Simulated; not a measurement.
# B2Os4N2, r2SCAN: a self-consistent calculation at fixed positions

Program: an electronic-structure code (development build), plane waves with its own PAW datasets. The cell is a known structure type with other elements put in, then strained and with its atoms displaced. It was generated, and needn't be a real material.

## Input

Lengths are in Å, energies in eV and positions fractional. Keys for the starting density, mixing and convergence are left out.

```yaml
crystal:
  lattice:
    - [2.801794, 0.012075, -0.013125]
    - [1.366362, -8.021099, 0.00294]
    - [0.018465, 0.004674, -3.946293]
  atoms:
    - { symbol: B, position: [0.061726, 0.913236, 0.753926] }
    - { symbol: B, position: [0.931071, 0.074286, 0.242943] }
    - { symbol: Os, position: [0.212046, 0.562894, 0.742845] }
    - { symbol: Os, position: [0.795406, 0.438048, 0.25842] }
    - { symbol: "N", position: [0.796318, 0.402089, 0.759288] }
    - { symbol: "N", position: [0.20115, 0.605065, 0.24835] }
    - { symbol: Os, position: [0.372397, 0.238391, 0.760906] }
    - { symbol: Os, position: [0.613366, 0.757869, 0.2462] }
kpoints:
  mp_grid: { grid: [6, 3, 5], shift: [0.5, 0.5, 0.0] }
magnetization:
  spin_polarized: false
scf:
  occupations: { method: fermi_dirac }
  lower_state_search: "off"
hamiltonian:
  pseudopotentials: { kind: paw }
  xc: r2scan
basis:
  ecutwfc: 500
```

## Result

- Free energy: -46655.0296 eV per cell, -5831.8787 eV per atom (its zero depends on the PAW datasets)
- Energy extrapolated to zero smearing: -46654.9488 eV per cell
- Valence electrons: 80
- k-points at the start of the run: 45
- Spin: not polarised

Electrons near each atom are the smooth valence density's integral over a sphere (radii in Å: B 1.15, Os 1.40, N 1.02). The spheres may overlap, only waves up to 11 Å⁻¹ are summed, and the values aren't ionic charges.

| Atom | Electrons |
|---|---|
| B 1 | 2.18 |
| B 2 | 2.15 |
| Os 3 | 16.27 |
| Os 4 | 16.19 |
| N 5 | 5.82 |
| N 6 | 5.87 |
| Os 7 | 15.34 |
| Os 8 | 15.59 |

Long-wave Fourier components of the smooth valence density, as its integral over the cell times exp(-iG·r), in electrons:

| h k l | d, Å | Re | Im |
|---|---|---|---|
| 0 1 0 | 8.027 | -28.1 | 0.45 |
| 0 2 0 | 4.013 | -2.40 | -0.59 |
| 0 0 1 | 3.946 | 0.32 | -0.03 |
| 0 1 -1 | 3.545 | -14.8 | -0.68 |
| 0 1 1 | 3.538 | 16.6 | -0.43 |
| 0 2 -1 | 2.817 | -7.46 | -0.11 |
| 0 2 1 | 2.811 | 4.87 | 0.15 |
| 1 0 0 | 2.764 | -4.06 | -0.59 |
| 1 1 0 | 2.756 | -5.89 | -0.65 |
| 0 3 0 | 2.676 | -6.91 | -0.17 |
| 1 -1 0 | 2.491 | -2.99 | 0.35 |
| 1 2 0 | 2.473 | -1.18 | 1.15 |
| 1 0 1 | 2.274 | 16.4 | -0.03 |
| 1 1 1 | 2.269 | -17.2 | -0.09 |

This state isn't known to be the ground state.
